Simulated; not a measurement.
# In4Au2Ca2, r2SCAN: a self-consistent calculation at fixed positions

Program: an electronic-structure code (development build), plane waves with its own PAW datasets. The cell is a slab in vacuum. It was generated, and needn't be a real material.

## Input

Lengths are in Å, energies in eV and positions fractional. Keys for the starting density, mixing and convergence are left out.

```yaml
crystal:
  lattice:
    - [7.710039, 0.0, 0.0]
    - [-0.18567, -5.984198, 0.0]
    - [0.0, 0.0, 20.47921908]
  atoms:
    - { symbol: In, position: [0.949743, 0.359904, 0.47314756] }
    - { symbol: In, position: [0.437724, 0.876259, 0.5249822] }
    - { symbol: In, position: [0.040337, 0.889669, 0.52603997] }
    - { symbol: In, position: [0.559146, 0.370637, 0.47330148] }
    - { symbol: Au, position: [0.731999, 0.642536, 0.55512953] }
    - { symbol: Au, position: [0.2466, 0.649294, 0.44151304] }
    - { symbol: Ca, position: [0.752944, 0.87159, 0.41505489] }
    - { symbol: Ca, position: [0.236964, 0.382574, 0.58494511] }
kpoints:
  mp_grid: { grid: [3, 3, 1], shift: [0.0, 0.5, 0.0] }
magnetization:
  spin_polarized: false
scf:
  occupations: { method: cold, width: 0.0154 }
  lower_state_search: "off"
hamiltonian:
  pseudopotentials: { kind: paw }
  xc: r2scan
efield:
  axis: 3
  dipole_correction: true
basis:
  ecutwfc: 500
```

## Result

- Free energy: -52416.5663 eV per cell, -6552.0708 eV per atom (its zero depends on the PAW datasets)
- Energy extrapolated to zero smearing: -52416.5658 eV per cell
- Valence electrons: 110
- k-points at the start of the run: 5
- Spin: not polarised

Electrons near each atom are the smooth valence density's integral over a sphere (radii in Å: In 1.40, Au 1.40, Ca 1.40). The spheres may overlap, only waves up to 11 Å⁻¹ are summed, and the values aren't ionic charges.

| Atom | Electrons |
|---|---|
| In 1 | 11.42 |
| In 2 | 11.47 |
| In 3 | 11.45 |
| In 4 | 11.43 |
| Au 5 | 17.85 |
| Au 6 | 17.84 |
| Ca 7 | 8.30 |
| Ca 8 | 8.29 |

Long-wave Fourier components of the smooth valence density, as the integral over the cell of the density times exp(-iG·r), in electrons:

| h k l | d, Å | Re | Im |
|---|---|---|---|
| 0 0 1 | 20.479 | -103 | -0.58 |
| 0 0 2 | 10.240 | 83.3 | 0.95 |
| 1 0 0 | 7.706 | -0.03 | 0.41 |
| 1 0 1 | 7.213 | -1.18 | -0.95 |
| 1 0 -1 | 7.213 | 1.31 | -0.09 |
| 0 0 3 | 6.826 | -56.8 | -1.01 |
| 1 0 2 | 6.157 | 3.08 | 1.61 |
| 1 0 -2 | 6.157 | -3.39 | -0.02 |
| 0 1 0 | 5.984 | -18.9 | 25.1 |
| 0 1 1 | 5.744 | 18.1 | -23.7 |
| 0 1 -1 | 5.744 | 16.6 | -22.6 |
| 0 1 2 | 5.167 | -13.3 | 17.7 |
| 0 1 -2 | 5.167 | -13.1 | 18.0 |
| 0 0 4 | 5.120 | 29.7 | 0.72 |

This state isn't known to be the ground state.
